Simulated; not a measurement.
# Ti10Co2Sb4, r2SCAN: a self-consistent calculation at fixed positions

Program: an electronic-structure code (development build), plane waves with its own PAW datasets. The cell is a known structure type with other elements put in, at an estimated volume. It was generated, and needn't be a real material.

## Input

Lengths are in Å, energies in eV and positions fractional. Keys for the starting density, mixing and convergence are left out.

```yaml
crystal:
  lattice:
    - [0.0, 0.0, 5.258135]
    - [5.187882, -5.187882, 2.629068]
    - [5.187882, 5.187882, -2.629068]
  atoms:
    - { symbol: Ti, position: [0.2105, 0.8587, 0.2797] }
    - { symbol: Ti, position: [0.0692, 0.7203, 0.8587] }
    - { symbol: Ti, position: [0.7895, 0.1413, 0.7203] }
    - { symbol: Ti, position: [0.9308, 0.2797, 0.1413] }
    - { symbol: Ti, position: [0.2895, 0.2797, 0.8587] }
    - { symbol: Ti, position: [0.4308, 0.8587, 0.7203] }
    - { symbol: Ti, position: [0.7105, 0.7203, 0.1413] }
    - { symbol: Ti, position: [0.5692, 0.1413, 0.2797] }
    - { symbol: Ti, position: [0.75, 0.5, 0.5] }
    - { symbol: Ti, position: [0.25, 0.5, 0.5] }
    - { symbol: Co, position: [0.25, 0.0, 0.0] }
    - { symbol: Co, position: [0.75, 0.0, 0.0] }
    - { symbol: Sb, position: [0.6635, 0.5, 0.827] }
    - { symbol: Sb, position: [0.1635, 0.173, 0.5] }
    - { symbol: Sb, position: [0.3365, 0.5, 0.173] }
    - { symbol: Sb, position: [0.8365, 0.827, 0.5] }
kpoints:
  mp_grid: { grid: [4, 3, 3], shift: [0.5, 0.5, 0.5] }
magnetization:
  spin_polarized: false
scf:
  occupations: { method: gaussian, width: 0.0369 }
  lower_state_search: "off"
hamiltonian:
  pseudopotentials: { kind: paw }
  xc: r2scan
basis:
  ecutwfc: 500
```

## Result

- Free energy: -61310.4538 eV per cell, -3831.9034 eV per atom (its zero depends on the PAW datasets)
- Energy extrapolated to zero smearing: -61310.4425 eV per cell
- Valence electrons: 214
- k-points at the start of the run: 12
- Spin: not polarised

Electrons near each atom are the smooth valence density's integral over a sphere (radii in Å: Ti 1.40, Co 1.39, Sb 1.40). The spheres may overlap, only waves up to 11 Å⁻¹ are summed, and the values aren't ionic charges.

| Atom | Electrons |
|---|---|
| Ti 1 | 10.81 |
| Ti 2 | 10.82 |
| Ti 3 | 10.81 |
| Ti 4 | 10.82 |
| Ti 5 | 10.81 |
| Ti 6 | 10.82 |
| Ti 7 | 10.81 |
| Ti 8 | 10.82 |
| Ti 9 | 11.05 |
| Ti 10 | 11.05 |
| Co 11 | 16.84 |
| Co 12 | 16.84 |
| Sb 13 | 13.45 |
| Sb 14 | 13.45 |
| Sb 15 | 13.45 |
| Sb 16 | 13.45 |

Long-wave Fourier components of the smooth valence density, as its integral over the cell times exp(-iG·r), in electrons:

| h k l | d, Å | Re | Im |
|---|---|---|---|
| 0 0 1 | 7.337 | 15.4 | 0.00 |
| 0 1 0 | 7.337 | 15.4 | 0.00 |
| 0 1 1 | 5.188 | 18.6 | 0.00 |
| 0 1 -1 | 5.188 | 18.6 | 0.00 |
| 0 0 2 | 3.668 | 15.3 | 0.00 |
| 0 2 0 | 3.668 | 15.3 | 0.00 |
| 1 2 0 | 3.479 | -12.7 | 0.00 |
| 1 0 -2 | 3.479 | 12.7 | 0.00 |
| 1 1 1 | 3.479 | 12.7 | 0.00 |
| 1 1 -2 | 3.479 | -12.7 | 0.00 |
| 1 2 -1 | 3.479 | 12.7 | 0.00 |
| 1 0 1 | 3.479 | -12.7 | 0.00 |
| 1 -1 0 | 3.479 | 12.7 | 0.00 |
| 1 -1 -1 | 3.479 | -12.7 | 0.00 |

This state isn't known to be the ground state.
